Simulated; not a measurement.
# Se4TiZr, a composed functional: a self-consistent calculation at fixed positions

Program: an electronic-structure code (development build), plane waves with its own PAW datasets. The cell is strained, with displaced atoms. It was generated, and needn't be a real material.

## Input

Lengths are in Å, energies in eV and positions fractional. Keys for the starting density, mixing and convergence are left out.

```yaml
crystal:
  lattice:
    - [6.159349, 0.065327, -0.052739]
    - [0.039293, 3.619331, 0.027338]
    - [-0.053604, 0.046197, 6.046692]
  atoms:
    - { symbol: Se, position: [0.227893, 0.999122, 0.330669] }
    - { symbol: Se, position: [0.757503, 0.015836, 0.665217] }
    - { symbol: Ti, position: [0.999109, 0.016012, 0.001853] }
    - { symbol: Se, position: [0.250388, 0.46002, 0.852058] }
    - { symbol: Se, position: [0.765388, 0.50229, 0.180442] }
    - { symbol: Zr, position: [0.999238, 0.515878, 0.500472] }
kpoints:
  mp_grid: { grid: [2, 4, 2], shift: [0, 0, 0] }
magnetization:
  spin_polarized: false
scf:
  occupations: { method: fermi_dirac }
hamiltonian:
  pseudopotentials: { kind: paw }
  xc:
    exchange: pbe
    correlation: pbe
    exx: { coeff: 0.271, omega: 0.114 }
basis:
  ecutwfc: 420
```

## Result

The hybrid ran on the mesh above. Its free energy and density were then corrected to a 3×5×3 mesh, by adding the change that a PBE run showed between the two meshes.

- Free energy: -28575.1885 eV per cell, -4762.5314 eV per atom (its zero depends on the PAW datasets)
- Valence electrons: 88
- k-points at the start of the run: 12
- Spin: not polarised

Electrons near each atom are the smooth valence density's integral over a sphere (radii in Å: Se 1.40, Ti 1.40, Zr 1.40). The spheres may overlap, only waves up to 11 Å⁻¹ are summed, and the values aren't ionic charges.

| Atom | Electrons |
|---|---|
| Se 1 | 15.35 |
| Se 2 | 15.28 |
| Ti 3 | 11.00 |
| Se 4 | 15.19 |
| Se 5 | 15.28 |
| Zr 6 | 10.35 |

Long-wave Fourier components of the smooth valence density, as its integral over the cell times exp(-iG·r), in electrons:

| h k l | d, Å | Re | Im |
|---|---|---|---|
| 1 0 0 | 6.157 | 24.1 | 0.16 |
| 0 0 1 | 6.045 | 0.94 | -1.77 |
| 1 0 -1 | 4.353 | 0.49 | -0.34 |
| 1 0 1 | 4.276 | -0.16 | -4.97 |
| 0 1 0 | 3.618 | 1.41 | -4.11 |
| 1 1 0 | 3.150 | 0.49 | -0.46 |
| 0 1 1 | 3.126 | -5.52 | -1.27 |
| 1 -1 0 | 3.091 | 4.06 | -0.07 |
| 0 1 -1 | 3.084 | -12.2 | -3.58 |
| 2 0 0 | 3.079 | -30.3 | 0.32 |
| 0 0 2 | 3.023 | -8.20 | 1.63 |
| 1 1 1 | 2.798 | -26.9 | -0.85 |
| 1 1 -1 | 2.788 | 43.7 | 1.37 |
| 1 -1 -1 | 2.777 | 48.0 | 1.53 |

This state isn't known to be the ground state.
